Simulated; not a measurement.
# Sr2N2O6, B3LYP: a self-consistent calculation at fixed positions

Program: an electronic-structure code (development build), plane waves with its own PAW datasets. The cell is a known structure type with other elements put in, then strained and with its atoms displaced. It was generated, and needn't be a real material.

## Input

Lengths are in Å, energies in eV and positions fractional. Keys for the starting density, mixing and convergence are left out.

```yaml
crystal:
  lattice:
    - [5.885229, -0.248416, 0.068739]
    - [-0.207004, 5.099753, 0.097306]
    - [-1.150131, 0.125972, 4.000022]
  atoms:
    - { symbol: Sr, position: [0.704381, 0.247739, 0.343565] }
    - { symbol: Sr, position: [0.291023, 0.738739, 0.646331] }
    - { symbol: "N", position: [0.149285, 0.244384, 0.061654] }
    - { symbol: "N", position: [0.84077, 0.740999, 0.94197] }
    - { symbol: O, position: [0.106733, 0.248318, 0.670343] }
    - { symbol: O, position: [0.892166, 0.754934, 0.339344] }
    - { symbol: O, position: [0.336001, 0.477431, 0.167436] }
    - { symbol: O, position: [0.671181, 0.989312, 0.817194] }
    - { symbol: O, position: [0.665533, 0.516432, 0.825449] }
    - { symbol: O, position: [0.324449, 0.023773, 0.188066] }
kpoints:
  mp_grid: { grid: [2, 3, 3], shift: [0, 0, 0] }
magnetization:
  spin_polarized: false
scf:
  occupations: { method: fermi_dirac, width: 0.0195 }
hamiltonian:
  pseudopotentials: { kind: paw }
  xc: b3lyp
basis:
  ecutwfc: 420
```

## Result

The hybrid ran on the mesh above. Its free energy and density were then corrected to a 3×4×5 mesh, by adding the change that a BLYP run showed between the two meshes.

- Free energy: -11290.2494 eV per cell, -1129.0249 eV per atom (its zero depends on the PAW datasets)
- Valence electrons: 66
- k-points at the start of the run: 10
- Spin: not polarised

Electrons near each atom are the smooth valence density's integral over a sphere (radii in Å: Sr 1.40, N 1.02, O 0.95). The spheres may overlap, only waves up to 11 Å⁻¹ are summed, and the values aren't ionic charges.

| Atom | Electrons |
|---|---|
| Sr 1 | 8.21 |
| Sr 2 | 8.19 |
| N 3 | 4.75 |
| N 4 | 4.72 |
| O 5 | 5.57 |
| O 6 | 5.55 |
| O 7 | 5.62 |
| O 8 | 5.58 |
| O 9 | 5.65 |
| O 10 | 5.64 |

Long-wave Fourier components of the smooth valence density, as its integral over the cell times exp(-iG·r), in electrons:

| h k l | d, Å | Re | Im |
|---|---|---|---|
| 1 0 0 | 5.665 | -1.39 | 0.05 |
| 0 1 0 | 5.084 | -0.17 | -0.70 |
| 0 0 1 | 4.011 | 3.27 | -0.14 |
| 1 -1 0 | 3.921 | 3.11 | 0.01 |
| 1 0 -1 | 3.774 | 0.57 | 0.10 |
| 1 1 0 | 3.660 | -1.95 | 0.46 |
| 0 1 1 | 3.211 | -5.25 | -1.36 |
| 1 -1 -1 | 3.158 | 17.2 | 0.31 |
| 0 1 -1 | 3.090 | 3.62 | -0.04 |
| 1 0 1 | 2.931 | -6.27 | 0.27 |
| 1 1 -1 | 2.916 | -13.9 | -0.49 |
| 2 0 0 | 2.833 | -16.5 | -0.38 |
| 2 0 -1 | 2.667 | -16.2 | -0.38 |
| 2 -1 0 | 2.550 | 14.2 | -0.26 |

This state isn't known to be the ground state.
